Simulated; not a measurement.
# RbLuO2, LDA: a self-consistent calculation at fixed positions

Program: an electronic-structure code (development build), plane waves with its own PAW datasets. The cell matches entry 1528053 of the Crystallography Open Database, at 1.031 times its volume per atom.

## Input

Lengths are in Å, energies in eV and positions fractional. Keys for the starting density, mixing and convergence are left out.

```yaml
crystal:
  lattice:
    - [3.434601, 0.0, 0.0]
    - [-1.717301, 2.974456, 0.0]
    - [0.0, -1.982967, 6.448292]
  atoms:
    - { symbol: Rb, position: [0.0, 0.0, 0.0] }
    - { symbol: Lu, position: [0.5, 0.0, 0.5] }
    - { symbol: O, position: [0.223, 0.446, 0.669] }
    - { symbol: O, position: [0.777, 0.554, 0.331] }
kpoints:
  mp_grid: { grid: [6, 6, 3], shift: [0.0, 0.5, 0.5] }
magnetization:
  spin_polarized: false
scf:
  occupations: { method: fermi_dirac }
  lower_state_search: "off"
hamiltonian:
  pseudopotentials: { kind: paw }
  xc: lda
basis:
  ecutwfc: 420
```

## Result

- Free energy: -18780.4358 eV per cell, -4695.1089 eV per atom (its zero depends on the PAW datasets)
- Energy extrapolated to zero smearing: -18780.4358 eV per cell
- Valence electrons: 46
- k-points at the start of the run: 33
- Spin: not polarised

Electrons near each atom are the smooth valence density's integral over a sphere (radii in Å: Rb 1.40, Lu 1.40, O 0.95). The spheres may overlap, only waves up to 11 Å⁻¹ are summed, and the values aren't ionic charges.

| Atom | Electrons |
|---|---|
| Rb 1 | 7.50 |
| Lu 2 | 23.12 |
| O 3 | 5.65 |
| O 4 | 5.65 |

Long-wave Fourier components of the smooth valence density, as its integral over the cell times exp(-iG·r), in electrons:

| h k l | d, Å | Re | Im |
|---|---|---|---|
| 0 0 1 | 6.448 | -20.9 | 0.00 |
| 0 0 2 | 3.224 | 17.4 | 0.00 |
| 0 1 -1 | 2.940 | -11.4 | 0.00 |
| 1 0 0 | 2.940 | -11.4 | 0.00 |
| 1 -1 0 | 2.940 | -11.4 | 0.00 |
| 0 1 0 | 2.843 | 12.2 | 0.00 |
| 1 -1 1 | 2.843 | 12.2 | 0.00 |
| 1 0 -1 | 2.843 | 12.2 | 0.00 |
| 0 1 -2 | 2.534 | 24.9 | 0.00 |
| 1 0 1 | 2.534 | 24.9 | 0.00 |
| 1 -1 -1 | 2.534 | 24.9 | 0.00 |
| 0 1 1 | 2.358 | -6.34 | 0.00 |
| 1 0 -2 | 2.358 | -6.34 | 0.00 |
| 1 -1 2 | 2.358 | -6.34 | 0.00 |

This state isn't known to be the ground state.
